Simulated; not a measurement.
# O2Na2H2, PBEsol: a self-consistent calculation at fixed positions

Program: an electronic-structure code (development build), plane waves with its own PAW datasets. The cell matches entry 8104275 of the Crystallography Open Database, at 1.014 times its volume per atom.

## Input

Lengths are in Å, energies in eV and positions fractional. Keys for the starting density, mixing and convergence are left out.

```yaml
crystal:
  lattice:
    - [3.44959526, 0.0, 0.0]
    - [0.0, 3.44356801, 0.0]
    - [-2.0677983, 0.0, 5.73411333]
  atoms:
    - { symbol: O, position: [0.164, 0.25, 0.227] }
    - { symbol: O, position: [0.836, 0.75, 0.773] }
    - { symbol: Na, position: [0.32, 0.25, 0.829] }
    - { symbol: Na, position: [0.68, 0.75, 0.171] }
    - { symbol: H, position: [0.054, 0.25, 0.386] }
    - { symbol: H, position: [0.946, 0.75, 0.614] }
kpoints:
  mp_grid: { grid: [6, 5, 3], shift: [0.5, 0.5, 0.5] }
magnetization:
  spin_polarized: false
scf:
  occupations: { method: fermi_dirac }
  lower_state_search: "off"
hamiltonian:
  pseudopotentials: { kind: paw }
  xc: pbesol
basis:
  ecutwfc: 420
```

## Result

- Free energy: -4105.4356 eV per cell, -684.2393 eV per atom (its zero depends on the PAW datasets)
- Energy extrapolated to zero smearing: -4105.4356 eV per cell
- Valence electrons: 32
- k-points at the start of the run: 27
- Spin: not polarised

Electrons near each atom are the smooth valence density's integral over a sphere (radii in Å: O 0.95, Na 1.40, H 0.66). The spheres may overlap, only waves up to 11 Å⁻¹ are summed, and the values aren't ionic charges.

| Atom | Electrons |
|---|---|
| O 1 | 5.60 |
| O 2 | 5.60 |
| Na 3 | 8.37 |
| Na 4 | 8.37 |
| H 5 | 0.72 |
| H 6 | 0.72 |

Long-wave Fourier components of the smooth valence density, as its integral over the cell times exp(-iG·r), in electrons:

| h k l | d, Å | Re | Im |
|---|---|---|---|
| 0 0 1 | 5.734 | 8.08 | 0.00 |
| 1 0 -1 | 3.354 | -5.25 | 0.00 |
| 1 0 0 | 3.245 | 0.11 | 0.00 |
| 0 1 1 | 2.952 | 2.14 | 0.00 |
| 0 1 -1 | 2.952 | -2.14 | 0.00 |
| 0 0 2 | 2.867 | -15.6 | 0.00 |
| 1 0 -2 | 2.638 | -8.97 | 0.00 |
| 1 0 1 | 2.486 | 0.66 | 0.00 |
| 1 1 -1 | 2.402 | 2.93 | 0.00 |
| 1 -1 -1 | 2.402 | -2.93 | 0.00 |
| 1 1 0 | 2.362 | -17.1 | 0.00 |
| 1 -1 0 | 2.362 | 17.1 | 0.00 |
| 0 1 2 | 2.203 | 8.40 | 0.00 |
| 0 1 -2 | 2.203 | -8.40 | 0.00 |

This state isn't known to be the ground state.
